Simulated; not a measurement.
# ZnCa2N2, r2SCAN: a self-consistent calculation at fixed positions

Program: an electronic-structure code (development build), plane waves with its own PAW datasets. The cell matches entry 1005002 of the Crystallography Open Database, at 0.989 times its volume per atom.

## Input

Lengths are in Å, energies in eV and positions fractional. Keys for the starting density, mixing and convergence are left out.

```yaml
crystal:
  lattice:
    - [-1.78516359, 1.78516359, 6.30588428]
    - [1.78516359, -1.78516359, 6.30588428]
    - [1.78516359, 1.78516359, -6.30588428]
  atoms:
    - { symbol: Zn, position: [0.0, 0.0, 0.0] }
    - { symbol: Ca, position: [0.336, 0.336, 0.0] }
    - { symbol: Ca, position: [0.664, 0.664, 0.0] }
    - { symbol: "N", position: [0.1455, 0.1455, 0.0] }
    - { symbol: "N", position: [0.8545, 0.8545, 0.0] }
kpoints:
  mp_grid: { grid: [5, 5, 7], shift: [0.0, 0.0, 0.0] }
magnetization:
  spin_polarized: false
scf:
  occupations: { method: cold, width: 0.1465 }
  lower_state_search: "off"
hamiltonian:
  pseudopotentials: { kind: paw }
  xc: r2scan
basis:
  ecutwfc: 500
```

## Result

- Free energy: -7742.9819 eV per cell, -1548.5964 eV per atom (its zero depends on the PAW datasets)
- Energy extrapolated to zero smearing: -7742.9819 eV per cell
- Valence electrons: 42
- k-points at the start of the run: 54
- Spin: not polarised

Electrons near each atom are the smooth valence density's integral over a sphere (radii in Å: Zn 1.40, Ca 1.40, N 1.02). The spheres may overlap, only waves up to 11 Å⁻¹ are summed, and the values aren't ionic charges.

| Atom | Electrons |
|---|---|
| Zn 1 | 12.00 |
| Ca 2 | 8.59 |
| Ca 3 | 8.59 |
| N 4 | 4.85 |
| N 5 | 4.85 |

Long-wave Fourier components of the smooth valence density, as the integral over the cell of the density times exp(-iG·r), in electrons:

| h k l | d, Å | Re | Im |
|---|---|---|---|
| 1 1 -1 | 6.306 | 0.39 | 0.00 |
| 0 1 0 | 3.435 | 7.40 | 0.00 |
| 0 1 -1 | 3.435 | 7.40 | 0.00 |
| 1 0 0 | 3.435 | 7.40 | 0.00 |
| 1 0 -1 | 3.435 | 7.40 | 0.00 |
| 2 2 -2 | 3.153 | -4.63 | 0.00 |
| 1 2 -2 | 2.721 | 12.4 | 0.00 |
| 1 2 -1 | 2.721 | 12.4 | 0.00 |
| 2 1 -1 | 2.721 | 12.4 | 0.00 |
| 2 1 -2 | 2.721 | 12.4 | 0.00 |
| 0 0 1 | 2.525 | 23.0 | 0.00 |
| 1 -1 0 | 2.525 | 23.0 | 0.00 |
| 0 2 -1 | 2.344 | 1.59 | 0.00 |
| 1 1 0 | 2.344 | 1.59 | 0.00 |

This state isn't known to be the ground state.
